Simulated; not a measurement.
# FeC2N2S, r2SCAN: a self-consistent calculation at fixed positions

Program: an electronic-structure code (development build), plane waves with its own PAW datasets. The cell is a crystal's, with a point defect. It was generated, and needn't be a real material.

## Input

Lengths are in Å, energies in eV and positions fractional. Keys for the starting density, mixing and convergence are left out.

```yaml
crystal:
  lattice:
    - [0.036314, 3.824129, -0.008901]
    - [5.442533, -1.860486, 0.005615]
    - [1.642912, 0.029699, -6.223467]
  atoms:
    - { symbol: Fe, position: [0.008514, 0.001796, 0.998708] }
    - { symbol: C, position: [0.756021, 0.516637, 0.781522] }
    - { symbol: C, position: [0.23678, 0.477924, 0.225807] }
    - { symbol: "N", position: [0.85132, 0.718144, 0.816716] }
    - { symbol: "N", position: [0.144433, 0.284996, 0.178718] }
    - { symbol: S, position: [0.621915, 0.219969, 0.736001] }
kpoints:
  mp_grid: { grid: [5, 4, 3], shift: [0.5, 0.0, 0.0] }
magnetization:
  spin_polarized: false
scf:
  occupations: { method: fermi_dirac }
  lower_state_search: "off"
hamiltonian:
  pseudopotentials: { kind: paw }
  xc: r2scan
total_charge: -2
basis:
  ecutwfc: 500
```

## Result

- Free energy: -6653.2858 eV per cell, -1108.8810 eV per atom (its zero depends on the PAW datasets)
- Energy extrapolated to zero smearing: -6653.1938 eV per cell
- Valence electrons: 42
- k-points at the start of the run: 31
- Spin: not polarised

Electrons near each atom are the smooth valence density's integral over a sphere (radii in Å: Fe 1.40, C 1.06, N 1.02, S 1.32). The spheres may overlap, only waves up to 11 Å⁻¹ are summed, and the values aren't ionic charges.

| Atom | Electrons |
|---|---|
| Fe 1 | 15.42 |
| C 2 | 4.82 |
| C 3 | 4.56 |
| N 4 | 5.36 |
| N 5 | 5.39 |
| S 6 | 5.65 |

Long-wave Fourier components of the smooth valence density, as its integral over the cell times exp(-iG·r), in electrons:

| h k l | d, Å | Re | Im |
|---|---|---|---|
| 0 0 1 | 6.224 | 19.4 | 4.88 |
| 0 1 0 | 5.279 | 6.61 | -4.77 |
| 0 1 1 | 4.654 | 7.86 | 1.30 |
| 1 0 0 | 3.615 | 15.1 | 1.59 |
| 0 1 -1 | 3.599 | 15.1 | -0.80 |
| 1 -1 0 | 3.576 | 15.1 | -2.19 |
| 1 0 1 | 3.258 | 1.92 | -2.84 |
| 1 -1 -1 | 3.216 | 2.69 | 1.66 |
| 0 0 2 | 3.112 | 0.02 | -0.17 |
| 0 1 2 | 3.041 | 10.6 | 2.25 |
| 1 0 -1 | 3.009 | 24.5 | 1.08 |
| 1 -1 1 | 2.996 | 24.1 | -2.06 |
| 0 2 1 | 2.689 | 13.2 | -2.18 |
| 0 2 0 | 2.640 | 6.88 | -0.94 |

This state isn't known to be the ground state.
